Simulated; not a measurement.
# SBi2Fe2, HSE06: a self-consistent calculation at fixed positions

Program: an electronic-structure code (development build), plane waves with its own PAW datasets. The cell is a known structure type with other elements put in, at an estimated volume. It was generated, and needn't be a real material.

## Input

Lengths are in Å, energies in eV and positions fractional. Keys for the starting density, mixing and convergence are left out.

```yaml
crystal:
  lattice:
    - [0.0, 3.8842437, 0.0]
    - [3.8842437, 0.0, 0.0]
    - [1.94212136, 1.94212136, -6.09589652]
  atoms:
    - { symbol: S, position: [0.0, 0.0, 0.0] }
    - { symbol: Bi, position: [0.353, 0.353, 0.294] }
    - { symbol: Bi, position: [0.647, 0.647, 0.706] }
    - { symbol: Fe, position: [0.5, 0.0, 0.0], spin: 4.0 }
    - { symbol: Fe, position: [0.0, 0.5, 0.0], spin: 4.0 }
kpoints:
  mp_grid: { grid: [5, 5, 3], shift: [0, 0, 0] }
magnetization:
  spin_polarized: true
scf:
  occupations: { method: cold, width: 0.0437 }
hamiltonian:
  pseudopotentials: { kind: paw }
  xc: hse06
basis:
  ecutwfc: 420
```

## Result

- Free energy: -34657.8495 eV per cell, -6931.5699 eV per atom (its zero depends on the PAW datasets)
- Energy extrapolated to zero smearing: -34657.8496 eV per cell
- Valence electrons: 68
- k-points at the start of the run: 24
- Spin: collinear
- Total spin moment of the cell: about 2.0 μB

Electrons near each atom are the smooth valence density's integral over a sphere (radii in Å: S 1.32, Bi 1.40, Fe 1.40). The spheres may overlap, only waves up to 11 Å⁻¹ are summed, and the values aren't ionic charges. The spin moments are the program's own, from other spheres that don't overlap.

| Atom | Electrons | Spin moment, μB |
|---|---|---|
| S 1 | 6.82 | -0.01 |
| Bi 2 | 12.93 | -0.11 |
| Bi 3 | 12.93 | -0.11 |
| Fe 4 | 17.07 | 1.29 |
| Fe 5 | 17.07 | 1.29 |

Long-wave Fourier components of the smooth valence density, as its integral over the cell times exp(-iG·r), in electrons:

| h k l | d, Å | Re | Im |
|---|---|---|---|
| 0 0 1 | 6.096 | 27.3 | 0.00 |
| 0 1 0 | 3.701 | -8.13 | 0.00 |
| 0 1 1 | 3.701 | -8.13 | 0.00 |
| 1 0 0 | 3.701 | -8.13 | 0.00 |
| 1 0 1 | 3.701 | -8.13 | 0.00 |
| 0 0 2 | 3.048 | 12.2 | 0.00 |
| 0 1 2 | 2.808 | 15.9 | 0.00 |
| 0 1 -1 | 2.808 | 15.9 | 0.00 |
| 1 0 2 | 2.808 | 15.9 | 0.00 |
| 1 0 -1 | 2.808 | 15.9 | 0.00 |
| 1 1 1 | 2.747 | -5.49 | 0.00 |
| 1 -1 0 | 2.747 | -5.49 | 0.00 |
| 1 1 0 | 2.504 | -22.2 | 0.00 |
| 1 1 2 | 2.504 | -22.2 | 0.00 |

This state isn't known to be the ground state. A hybrid can settle in a wrong state on a partly filled d or f shell, so these values are doubtful.
